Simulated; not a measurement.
# VCl2O2H4, PBE +U: a self-consistent calculation at fixed positions

Program: an electronic-structure code (development build), plane waves with its own PAW datasets. The cell is a known structure type with other elements put in, at an estimated volume. It was generated, and needn't be a real material.

## Input

Lengths are in Å, energies in eV and positions fractional. Keys for the starting density, mixing and convergence are left out.

```yaml
crystal:
  lattice:
    - [3.62755159, 4.27731804, 0.0]
    - [3.62755159, -4.27731804, 0.0]
    - [0.47450238, 0.0, -3.55621748]
  atoms:
    - { symbol: V, position: [0.0, 0.0, 0.0], spin: 2.0 }
    - { symbol: Cl, position: [0.2385, 0.2385, 0.4384] }
    - { symbol: Cl, position: [0.7615, 0.7615, 0.5616] }
    - { symbol: O, position: [0.2396, 0.7604, 0.0] }
    - { symbol: O, position: [0.7604, 0.2396, 0.0] }
    - { symbol: H, position: [0.399, 0.781, 0.861] }
    - { symbol: H, position: [0.219, 0.601, 0.139] }
    - { symbol: H, position: [0.601, 0.219, 0.139] }
    - { symbol: H, position: [0.781, 0.399, 0.861] }
kpoints:
  mp_grid: { grid: [3, 3, 5], shift: [0.5, 0.5, 0.0] }
magnetization:
  spin_polarized: true
scf:
  occupations: { method: fermi_dirac, width: 0.091 }
  lower_state_search: "off"
hamiltonian:
  pseudopotentials: { kind: paw }
  xc: pbe
  hubbard:
    projectors: all-electron-ortho-atomic
    sites: [{ species: V, l: d, u_eff: 5.03 }]
basis:
  ecutwfc: 420
```

## Result

- Free energy: -6272.8635 eV per cell, -696.9848 eV per atom (its zero depends on the PAW datasets)
- Energy extrapolated to zero smearing: -6272.8635 eV per cell
- Valence electrons: 43
- k-points at the start of the run: 16
- Spin: collinear
- Total spin moment of the cell: about 3.0 μB

Electrons near each atom are the smooth valence density's integral over a sphere (radii in Å: V 1.40, Cl 1.28, O 0.95, H 0.66). The spheres may overlap, only waves up to 11 Å⁻¹ are summed, and the values aren't ionic charges. The spin moments are the program's own, from other spheres that don't overlap.

| Atom | Electrons | Spin moment, μB |
|---|---|---|
| V 1 | 12.15 | 2.20 |
| Cl 2 | 6.30 | -0.01 |
| Cl 3 | 6.30 | -0.01 |
| O 4 | 6.05 | 0.00 |
| O 5 | 6.05 | 0.00 |
| H 6 | 1.04 | 0.00 |
| H 7 | 1.04 | 0.00 |
| H 8 | 1.04 | 0.00 |
| H 9 | 1.04 | 0.00 |

Eigenvalues of the Hubbard occupation matrices (spin up; spin down):

- V 1 3d: 0.14 0.14 0.99 0.99 0.99; 0.02 0.02 0.04 0.11 0.11

Long-wave Fourier components of the smooth valence density, as its integral over the cell times exp(-iG·r), in electrons:

| h k l | d, Å | Re | Im |
|---|---|---|---|
| 0 1 0 | 5.505 | 11.7 | 0.00 |
| 1 0 0 | 5.505 | 11.7 | 0.00 |
| 1 -1 0 | 4.277 | 7.73 | 0.00 |
| 1 1 0 | 3.596 | 11.6 | 0.00 |
| 0 0 1 | 3.556 | 12.5 | 0.00 |
| 0 1 1 | 3.135 | 5.14 | 0.00 |
| 1 0 1 | 3.135 | 5.14 | 0.00 |
| 0 1 -1 | 2.858 | 10.6 | 0.00 |
| 1 0 -1 | 2.858 | 10.6 | 0.00 |
| 0 2 0 | 2.752 | -7.36 | 0.00 |
| 2 0 0 | 2.752 | -7.36 | 0.00 |
| 1 -1 1 | 2.735 | -7.13 | 0.00 |
| 1 -1 -1 | 2.735 | -7.13 | 0.00 |
| 1 1 1 | 2.714 | 22.9 | 0.00 |

This state isn't known to be the ground state.
